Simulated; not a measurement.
# YS, r2SCAN: a self-consistent calculation at fixed positions

Program: an electronic-structure code (development build), plane waves with its own PAW datasets. The cell is a known structure type with other elements put in, at an estimated volume. It was generated, and needn't be a real material.

## Input

Lengths are in Å, energies in eV and positions fractional. Keys for the starting density, mixing and convergence are left out.

```yaml
crystal:
  lattice:
    - [0.0, 2.901686, 2.901686]
    - [2.901686, 0.0, 2.901686]
    - [2.901686, 2.901686, 0.0]
  atoms:
    - { symbol: "Y", position: [0.0, 0.0, 0.0] }
    - { symbol: S, position: [0.5, 0.5, 0.5] }
kpoints:
  mp_grid: { grid: [5, 5, 5], shift: [0.0, 0.0, 0.0] }
magnetization:
  spin_polarized: false
scf:
  occupations: { method: fermi_dirac, width: 0.0179 }
  lower_state_search: "off"
hamiltonian:
  pseudopotentials: { kind: paw }
  xc: r2scan
basis:
  ecutwfc: 500
```

## Result

- Free energy: -4769.8416 eV per cell, -2384.9208 eV per atom (its zero depends on the PAW datasets)
- Energy extrapolated to zero smearing: -4769.8392 eV per cell
- Valence electrons: 17
- k-points at the start of the run: 10
- Spin: not polarised

Electrons near each atom are the smooth valence density's integral over a sphere (radii in Å: Y 1.40, S 1.32). The spheres may overlap, only waves up to 11 Å⁻¹ are summed, and the values aren't ionic charges.

| Atom | Electrons |
|---|---|
| Y 1 | 8.78 |
| S 2 | 5.40 |

Long-wave Fourier components of the smooth valence density, as its integral over the cell times exp(-iG·r), in electrons:

| h k l | d, Å | Re | Im |
|---|---|---|---|
| 0 0 1 | 3.351 | 2.70 | 0.00 |
| 0 1 0 | 3.351 | 2.70 | 0.00 |
| 1 0 0 | 3.351 | 2.70 | 0.00 |
| 1 1 1 | 3.351 | 2.70 | 0.00 |
| 0 1 1 | 2.902 | 7.49 | 0.00 |
| 1 0 1 | 2.902 | 7.49 | 0.00 |
| 1 1 0 | 2.902 | 7.49 | 0.00 |
| 0 1 -1 | 2.052 | 3.87 | 0.00 |
| 1 0 -1 | 2.052 | 3.87 | 0.00 |
| 1 1 2 | 2.052 | 3.87 | 0.00 |
| 1 2 1 | 2.052 | 3.87 | 0.00 |
| 1 -1 0 | 2.052 | 3.87 | 0.00 |
| 2 1 1 | 2.052 | 3.87 | 0.00 |
| 0 1 2 | 1.750 | 1.82 | 0.00 |

This state isn't known to be the ground state.
